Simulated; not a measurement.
# P2Li2S8Zn2, LDA: a self-consistent calculation at fixed positions

Program: an electronic-structure code (development build), plane waves with its own PAW datasets. The cell is a slab in vacuum. It was generated, and needn't be a real material.

## Input

Lengths are in Å, energies in eV and positions fractional. Keys for the starting density, mixing and convergence are left out.

```yaml
crystal:
  lattice:
    - [5.789087, 0.0, 0.0]
    - [2.618526, -4.941766, 0.0]
    - [0.0, 0.0, 21.97600818]
  atoms:
    - { symbol: P, position: [0.034587, 0.106257, 0.39601229] }
    - { symbol: P, position: [0.601386, 0.809106, 0.60675833] }
    - { symbol: Li, position: [0.390014, 0.41736, 0.33739055] }
    - { symbol: Li, position: [0.950282, 0.138507, 0.55364553] }
    - { symbol: S, position: [0.067807, 0.875003, 0.32514478] }
    - { symbol: S, position: [0.658058, 0.561762, 0.5318701] }
    - { symbol: S, position: [0.990946, 0.900761, 0.46447443] }
    - { symbol: S, position: [0.575382, 0.600009, 0.67485523] }
    - { symbol: S, position: [0.331759, 0.170145, 0.41743155] }
    - { symbol: S, position: [0.917777, 0.877779, 0.63353216] }
    - { symbol: S, position: [0.741413, 0.46234, 0.3748271] }
    - { symbol: S, position: [0.319608, 0.17789, 0.58604735] }
    - { symbol: Zn, position: [0.66317, 0.806358, 0.44307333] }
    - { symbol: Zn, position: [0.232394, 0.487852, 0.65984994] }
kpoints:
  mp_grid: { grid: [4, 4, 1], shift: [0.0, 0.0, 0.0] }
magnetization:
  spin_polarized: false
scf:
  occupations: { method: fermi_dirac }
hamiltonian:
  pseudopotentials: { kind: paw }
  xc: lda
basis:
  ecutwfc: 420
efield:
  axis: 3
  dipole_correction: true
```

## Result

- Free energy: -15310.6732 eV per cell, -1093.6195 eV per atom (its zero depends on the PAW datasets)
- Energy extrapolated to zero smearing: -15310.6669 eV per cell
- Valence electrons: 88
- k-points at the start of the run: 10
- Spin: not polarised

Electrons near each atom are the smooth valence density's integral over a sphere (radii in Å: P 1.39, Li 1.40, S 1.32, Zn 1.40). The spheres may overlap, only waves up to 11 Å⁻¹ are summed, and the values aren't ionic charges.

| Atom | Electrons |
|---|---|
| P 1 | 6.06 |
| P 2 | 5.70 |
| Li 3 | 2.84 |
| Li 4 | 3.22 |
| S 5 | 5.50 |
| S 6 | 5.44 |
| S 7 | 5.61 |
| S 8 | 5.54 |
| S 9 | 5.68 |
| S 10 | 5.47 |
| S 11 | 5.58 |
| S 12 | 5.53 |
| Zn 13 | 11.75 |
| Zn 14 | 11.44 |

Long-wave Fourier components of the smooth valence density, as its integral over the cell times exp(-iG·r), in electrons:

| h k l | d, Å | Re | Im |
|---|---|---|---|
| 0 0 1 | 21.976 | -64.8 | 4.53 |
| 0 0 2 | 10.988 | 15.6 | -1.95 |
| 0 0 3 | 7.325 | 20.3 | -7.35 |
| 0 0 4 | 5.494 | -23.3 | 15.8 |
| 1 0 0 | 5.115 | -1.32 | 2.18 |
| 1 0 1 | 4.982 | 7.68 | -9.50 |
| 1 0 -1 | 4.982 | -4.19 | -1.27 |
| 0 1 0 | 4.942 | -1.21 | 11.3 |
| 1 1 0 | 4.872 | -5.48 | 0.63 |
| 0 1 1 | 4.821 | -4.56 | -19.0 |
| 0 1 -1 | 4.821 | -1.42 | 2.25 |
| 1 1 1 | 4.757 | 0.39 | -1.03 |
| 1 1 -1 | 4.757 | 14.3 | 6.04 |
| 1 0 2 | 4.637 | -10.9 | 14.3 |

This state isn't known to be the ground state.
